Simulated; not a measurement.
# Hg2In4S8Se, r2SCAN: a self-consistent calculation at fixed positions

Program: an electronic-structure code (development build), plane waves with its own PAW datasets. The cell is a crystal's, with a point defect. It was generated, and needn't be a real material.

## Input

Lengths are in Å, energies in eV and positions fractional. Keys for the starting density, mixing and convergence are left out.

```yaml
crystal:
  lattice:
    - [0.083048, 5.237516, 5.525155]
    - [5.381008, -0.026556, 5.63476]
    - [5.273791, 5.239904, 0.080661]
  atoms:
    - { symbol: Hg, position: [0.972077, 0.005306, 0.022761] }
    - { symbol: Hg, position: [0.241107, 0.231691, 0.268587] }
    - { symbol: In, position: [0.631351, 0.625682, 0.616457] }
    - { symbol: In, position: [0.121955, 0.632245, 0.599981] }
    - { symbol: In, position: [0.649756, 0.617429, 0.135252] }
    - { symbol: In, position: [0.626394, 0.142834, 0.598005] }
    - { symbol: S, position: [0.376632, 0.403994, 0.383875] }
    - { symbol: S, position: [0.434291, 0.873942, 0.828826] }
    - { symbol: S, position: [0.379481, 0.396456, 0.845455] }
    - { symbol: S, position: [0.865672, 0.456273, 0.827851] }
    - { symbol: S, position: [0.81648, 0.391426, 0.353141] }
    - { symbol: S, position: [0.833398, 0.867705, 0.882278] }
    - { symbol: S, position: [0.397247, 0.838343, 0.40685] }
    - { symbol: S, position: [0.868644, 0.852634, 0.400649] }
    - { symbol: Se, position: [0.990228, 0.167935, 0.203391] }
kpoints:
  mp_grid: { grid: [3, 3, 3], shift: [0.0, 0.5, 0.0] }
magnetization:
  spin_polarized: false
scf:
  occupations: { method: fermi_dirac }
  lower_state_search: "off"
hamiltonian:
  pseudopotentials: { kind: paw }
  xc: r2scan
basis:
  ecutwfc: 500
```

## Result

- Free energy: -62825.6251 eV per cell, -4188.3750 eV per atom (its zero depends on the PAW datasets)
- Energy extrapolated to zero smearing: -62825.5947 eV per cell
- Valence electrons: 156
- k-points at the start of the run: 14
- Spin: not polarised

Electrons near each atom are the smooth valence density's integral over a sphere (radii in Å: Hg 1.40, In 1.40, S 1.32, Se 1.40). The spheres may overlap, only waves up to 11 Å⁻¹ are summed, and the values aren't ionic charges.

| Atom | Electrons |
|---|---|
| Hg 1 | 18.75 |
| Hg 2 | 18.67 |
| In 3 | 11.73 |
| In 4 | 11.65 |
| In 5 | 11.93 |
| In 6 | 11.55 |
| S 7 | 5.49 |
| S 8 | 5.39 |
| S 9 | 5.37 |
| S 10 | 5.57 |
| S 11 | 6.20 |
| S 12 | 5.42 |
| S 13 | 5.52 |
| S 14 | 5.66 |
| Se 15 | 15.82 |

Long-wave Fourier components of the smooth valence density, as its integral over the cell times exp(-iG·r), in electrons:

| h k l | d, Å | Re | Im |
|---|---|---|---|
| 0 1 0 | 6.274 | 5.97 | -10.6 |
| 1 1 1 | 6.232 | -11.4 | -12.8 |
| 0 0 1 | 6.112 | -2.92 | -18.3 |
| 1 0 0 | 6.110 | 14.2 | 7.80 |
| 1 1 0 | 5.537 | 4.91 | -11.7 |
| 0 1 1 | 5.283 | -9.70 | -13.2 |
| 1 0 1 | 5.252 | 8.35 | -11.7 |
| 1 2 1 | 3.891 | 18.0 | 7.78 |
| 0 1 -1 | 3.821 | 42.7 | 6.04 |
| 2 1 1 | 3.800 | 23.1 | -12.2 |
| 1 0 -1 | 3.757 | 31.6 | 20.7 |
| 1 -1 0 | 3.733 | 35.3 | 10.0 |
| 1 1 2 | 3.716 | 16.7 | 9.91 |
| 1 2 0 | 3.347 | 16.5 | 11.7 |

This state isn't known to be the ground state.
